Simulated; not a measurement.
# Ta, a composed functional: a self-consistent calculation at fixed positions

Program: an electronic-structure code (development build), plane waves with its own PAW datasets. The system is an isolated atom, molecule or cluster in a periodic box.

## Input

Lengths are in Å, energies in eV and positions fractional. Keys for the starting density, mixing and convergence are left out.

```yaml
crystal:
  lattice:
    - [11.942822, 0.0, 0.0]
    - [0.0, 11.237827, 0.0]
    - [0.0, 0.0, 11.913958]
  atoms:
    - { symbol: Ta, position: [0.346935, 0.701671, 0.490173] }
kpoints:
  mp_grid: { grid: [1, 1, 1], shift: [0.0, 0.0, 0.0] }
magnetization:
  spin_polarized: false
scf:
  occupations: { method: methfessel_paxton, width: 0.016 }
  lower_state_search: "off"
hamiltonian:
  pseudopotentials: { kind: paw }
  xc: { exchange: b88, correlation: pbe }
basis:
  ecutwfc: 420
```

## Result

- Free energy: -9958.9224 eV per cell, -9958.9224 eV per atom (its zero depends on the PAW datasets)
- Energy extrapolated to zero smearing: -9958.9178 eV per cell
- Valence electrons: 13
- k-points at the start of the run: 1
- Spin: not polarised

Electrons near each atom are the smooth valence density's integral over a sphere (radii in Å: Ta 1.40). The spheres may overlap, only waves up to 11 Å⁻¹ are summed, and the values aren't ionic charges.

| Atom | Electrons |
|---|---|
| Ta 1 | 10.70 |

Long-wave Fourier components of the smooth valence density, as its integral over the cell times exp(-iG·r), in electrons:

| h k l | d, Å | Re | Im |
|---|---|---|---|
| 1 0 0 | 11.943 | -7.03 | -10.1 |
| 0 0 1 | 11.914 | -12.3 | -0.76 |
| 0 1 0 | 11.238 | -3.65 | 11.6 |
| 1 0 1 | 8.435 | 6.06 | 9.95 |
| 1 0 -1 | 8.435 | 7.24 | 9.12 |
| 1 1 0 | 8.184 | 11.0 | -3.48 |
| 1 -1 0 | 8.184 | -7.08 | 9.15 |
| 0 1 1 | 8.175 | 4.13 | -10.8 |
| 0 1 -1 | 8.175 | 2.77 | -11.2 |
| 1 1 1 | 6.746 | -10.7 | 2.65 |
| 1 1 -1 | 6.746 | -10.3 | 3.94 |
| 1 -1 1 | 6.746 | 7.25 | -8.26 |
| 1 -1 -1 | 6.746 | 6.17 | -9.10 |
| 2 0 0 | 5.971 | -3.64 | 9.88 |

This state isn't known to be the ground state.
